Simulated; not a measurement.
# FeSnCu2Se4, r2SCAN with spin-orbit coupling: a self-consistent calculation at fixed positions

Program: an electronic-structure code (development build), plane waves with its own PAW datasets. The cell is a known structure type with other elements put in, then strained and with its atoms displaced. It was generated, and needn't be a real material.

## Input

Lengths are in Å, energies in eV and positions fractional. Keys for the starting density, mixing and convergence are left out.

```yaml
crystal:
  lattice:
    - [-0.025577, 5.800017, -0.083446]
    - [5.611972, -0.025577, -0.076996]
    - [2.868819, 2.969176, -5.540286]
  atoms:
    - { symbol: Fe, position: [0.040803, 0.005879, 0.978535] }
    - { symbol: Sn, position: [0.530119, 0.498664, 0.987058] }
    - { symbol: Cu, position: [0.270699, 0.785745, 0.498251] }
    - { symbol: Cu, position: [0.752593, 0.229351, 0.50168] }
    - { symbol: Se, position: [0.364945, 0.35845, 0.7799] }
    - { symbol: Se, position: [0.672533, 0.104308, 0.243953] }
    - { symbol: Se, position: [0.861208, 0.85083, 0.747435] }
    - { symbol: Se, position: [0.088427, 0.644813, 0.293744] }
kpoints:
  mp_grid: { grid: [4, 4, 4], shift: [0.0, 0.0, 0.0] }
magnetization:
  noncollinear: true
  spin_orbit: true
scf:
  occupations: { method: gaussian, width: 0.0642 }
hamiltonian:
  pseudopotentials: { kind: paw_fr }
  xc: r2scan
basis:
  ecutwfc: 500
```

## Result

- Free energy: -45670.3970 eV per cell, -5708.7996 eV per atom (its zero depends on the PAW datasets)
- Energy extrapolated to zero smearing: -45670.3937 eV per cell
- Valence electrons: 132
- k-points at the start of the run: 36
- Spin: spinor wavefunctions, with every site's spin moment under 0.01 μB

Electrons near each atom are the smooth valence density's integral over a sphere (radii in Å: Fe 1.40, Sn 1.40, Cu 1.40, Se 1.40). The spheres may overlap, only waves up to 11 Å⁻¹ are summed, and the values aren't ionic charges.

| Atom | Electrons |
|---|---|
| Fe 1 | 15.73 |
| Sn 2 | 12.59 |
| Cu 3 | 18.59 |
| Cu 4 | 18.57 |
| Se 5 | 15.37 |
| Se 6 | 15.21 |
| Se 7 | 15.47 |
| Se 8 | 15.06 |

Long-wave Fourier components of the smooth valence density, as its integral over the cell times exp(-iG·r), in electrons:

| h k l | d, Å | Re | Im |
|---|---|---|---|
| 0 0 1 | 5.457 | -10.0 | 3.02 |
| 1 0 1 | 5.184 | 3.90 | -5.28 |
| 1 0 0 | 5.059 | 5.72 | 3.78 |
| 0 1 1 | 5.047 | -0.33 | -7.97 |
| 0 1 0 | 4.934 | 10.8 | 1.97 |
| 1 -1 0 | 4.051 | -7.81 | -4.42 |
| 1 1 1 | 4.013 | -8.65 | -6.05 |
| 1 1 2 | 3.297 | 44.8 | -48.4 |
| 1 -1 1 | 3.254 | 57.1 | 41.8 |
| 1 -1 -1 | 3.252 | 51.9 | -49.5 |
| 1 1 0 | 3.172 | 44.6 | 36.0 |
| 1 0 2 | 3.123 | 6.26 | -2.84 |
| 0 1 2 | 3.092 | 3.09 | -7.74 |
| 1 0 -1 | 3.041 | -3.12 | 1.84 |

A later search on this cell and these settings reached a state 202 meV per atom lower, so the state above isn't the ground state.
